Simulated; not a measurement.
# Se4Cs2Fe2, r2SCAN: a self-consistent calculation at fixed positions

Program: an electronic-structure code (development build), plane waves with its own PAW datasets. The cell is a known structure type with other elements put in, at an estimated volume. It was generated, and needn't be a real material.

## Input

Lengths are in Å, energies in eV and positions fractional. Keys for the starting density, mixing and convergence are left out.

```yaml
crystal:
  lattice:
    - [0.0, 0.0, 5.639296]
    - [7.418483, 0.0, 0.0]
    - [3.709241, 6.201144, -2.819648]
  atoms:
    - { symbol: Se, position: [0.0, 0.244, 0.0] }
    - { symbol: Se, position: [0.0, 0.756, 0.0] }
    - { symbol: Cs, position: [0.329, 0.671, 0.658] }
    - { symbol: Cs, position: [0.671, 0.329, 0.342] }
    - { symbol: Fe, position: [0.242, 0.0, 0.0] }
    - { symbol: Fe, position: [0.758, 0.0, 0.0] }
    - { symbol: Se, position: [0.651, 0.849, 0.302] }
    - { symbol: Se, position: [0.349, 0.151, 0.698] }
kpoints:
  mp_grid: { grid: [4, 3, 3], shift: [0.0, 0.0, 0.0] }
magnetization:
  spin_polarized: false
scf:
  occupations: { method: fermi_dirac }
  lower_state_search: "off"
hamiltonian:
  pseudopotentials: { kind: paw }
  xc: r2scan
basis:
  ecutwfc: 500
```

## Result

- Free energy: -42260.8670 eV per cell, -5282.6084 eV per atom (its zero depends on the PAW datasets)
- Energy extrapolated to zero smearing: -42260.7108 eV per cell
- Valence electrons: 114
- k-points at the start of the run: 14
- Spin: not polarised

Electrons near each atom are the smooth valence density's integral over a sphere (radii in Å: Se 1.40, Cs 1.40, Fe 1.40). The spheres may overlap, only waves up to 11 Å⁻¹ are summed, and the values aren't ionic charges.

| Atom | Electrons |
|---|---|
| Se 1 | 15.14 |
| Se 2 | 15.14 |
| Cs 3 | 6.69 |
| Cs 4 | 6.69 |
| Fe 5 | 15.89 |
| Fe 6 | 15.89 |
| Se 7 | 15.08 |
| Se 8 | 15.08 |

Long-wave Fourier components of the smooth valence density, as its integral over the cell times exp(-iG·r), in electrons:

| h k l | d, Å | Re | Im |
|---|---|---|---|
| 0 1 0 | 6.367 | 41.0 | 0.00 |
| 0 1 1 | 6.367 | 41.0 | 0.00 |
| 0 0 1 | 6.201 | 41.5 | 0.00 |
| 1 0 0 | 5.133 | 7.36 | 0.00 |
| 1 0 -1 | 5.133 | 7.36 | 0.00 |
| 1 1 0 | 4.489 | -13.8 | 0.00 |
| 1 -1 -1 | 4.489 | -13.8 | 0.00 |
| 0 2 1 | 3.709 | 33.6 | 0.00 |
| 1 1 -1 | 3.636 | 5.51 | 0.00 |
| 1 -1 0 | 3.636 | 5.51 | 0.00 |
| 1 1 1 | 3.636 | 5.51 | 0.00 |
| 1 -1 -2 | 3.636 | 5.51 | 0.00 |
| 0 1 2 | 3.611 | 10.8 | 0.00 |
| 0 1 -1 | 3.611 | 10.8 | 0.00 |

This state isn't known to be the ground state.
